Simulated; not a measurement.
# Ti2Os2Rh3B2Er, PBE: a self-consistent calculation at fixed positions

Program: an electronic-structure code (development build), plane waves with its own PAW datasets. The cell is a stack of two films. It was generated, and needn't be a real material.

## Input

Lengths are in Å, energies in eV and positions fractional. Keys for the starting density, mixing and convergence are left out.

```yaml
crystal:
  lattice:
    - [4.932667, 0.02058, -0.031043]
    - [0.025446, 3.144379, -0.023177]
    - [-0.061796, -0.072276, 9.763784]
  atoms:
    - { symbol: Ti, position: [0.602077, 0.604522, 0.112243], spin: 1.0 }
    - { symbol: Ti, position: [0.135208, 0.62264, 0.28616], spin: 1.0 }
    - { symbol: Os, position: [0.165697, 0.090836, 0.076709], spin: -2.0 }
    - { symbol: Os, position: [0.638269, 0.078234, 0.308565], spin: -2.0 }
    - { symbol: Rh, position: [0.695579, 0.156663, 0.783075], spin: -1.0 }
    - { symbol: Rh, position: [0.456715, 0.207071, 0.520012], spin: 1.0 }
    - { symbol: B, position: [0.406069, 0.649505, 0.689878] }
    - { symbol: B, position: [0.9875, 0.687983, 0.877599] }
    - { symbol: Er, position: [0.945291, 0.728096, 0.542424], spin: -3.0 }
    - { symbol: Rh, position: [0.181229, 0.093956, 0.772929], spin: 1.0 }
kpoints:
  mp_grid: { grid: [4, 6, 2], shift: [0.0, 0.5, 0.5] }
magnetization:
  spin_polarized: true
scf:
  occupations: { method: fermi_dirac }
hamiltonian:
  pseudopotentials: { kind: paw }
  xc: pbe
basis:
  ecutwfc: 420
```

## Result

- Free energy: -59375.9145 eV per cell, -5937.5914 eV per atom (its zero depends on the PAW datasets)
- Energy extrapolated to zero smearing: -59375.7652 eV per cell
- Valence electrons: 135
- k-points at the start of the run: 24
- Spin: collinear
- Total spin moment of the cell: about -2.6 μB

Electrons near each atom are the smooth valence density's integral over a sphere (radii in Å: Ti 1.40, Os 1.40, Rh 1.40, B 1.15, Er 1.40). The spheres may overlap, only waves up to 11 Å⁻¹ are summed, and the values aren't ionic charges. The spin moments are the program's own, from other spheres that don't overlap.

| Atom | Electrons | Spin moment, μB |
|---|---|---|
| Ti 1 | 11.10 | 0.00 |
| Ti 2 | 11.05 | 0.03 |
| Os 3 | 14.71 | -0.01 |
| Os 4 | 15.06 | -0.01 |
| Rh 5 | 16.49 | -0.01 |
| Rh 6 | 16.63 | -0.02 |
| B 7 | 3.10 | 0.00 |
| B 8 | 2.89 | 0.00 |
| Er 9 | 20.20 | -2.60 |
| Rh 10 | 17.04 | -0.01 |

Long-wave Fourier components of the smooth valence density, as its integral over the cell times exp(-iG·r), in electrons:

| h k l | d, Å | Re | Im |
|---|---|---|---|
| 0 0 1 | 9.762 | -15.6 | 4.48 |
| 1 0 0 | 4.932 | 1.97 | -0.99 |
| 0 0 2 | 4.881 | -8.02 | -9.68 |
| 1 0 -1 | 4.424 | -0.01 | -14.7 |
| 1 0 1 | 4.380 | 0.23 | -0.56 |
| 1 0 -2 | 3.491 | 9.28 | -0.16 |
| 1 0 2 | 3.448 | -1.94 | -4.95 |
| 0 0 3 | 3.254 | -21.6 | -9.87 |
| 0 1 0 | 3.144 | 20.0 | -8.51 |
| 0 1 -1 | 3.006 | -9.54 | -17.5 |
| 0 1 1 | 2.980 | 13.9 | 4.79 |
| 1 0 -3 | 2.732 | 5.66 | -10.8 |
| 1 0 3 | 2.701 | -5.57 | 3.78 |
| 1 1 0 | 2.666 | -6.03 | 18.9 |

This state isn't known to be the ground state. An open f shell has many self-consistent states, and a run often ends in a higher one.
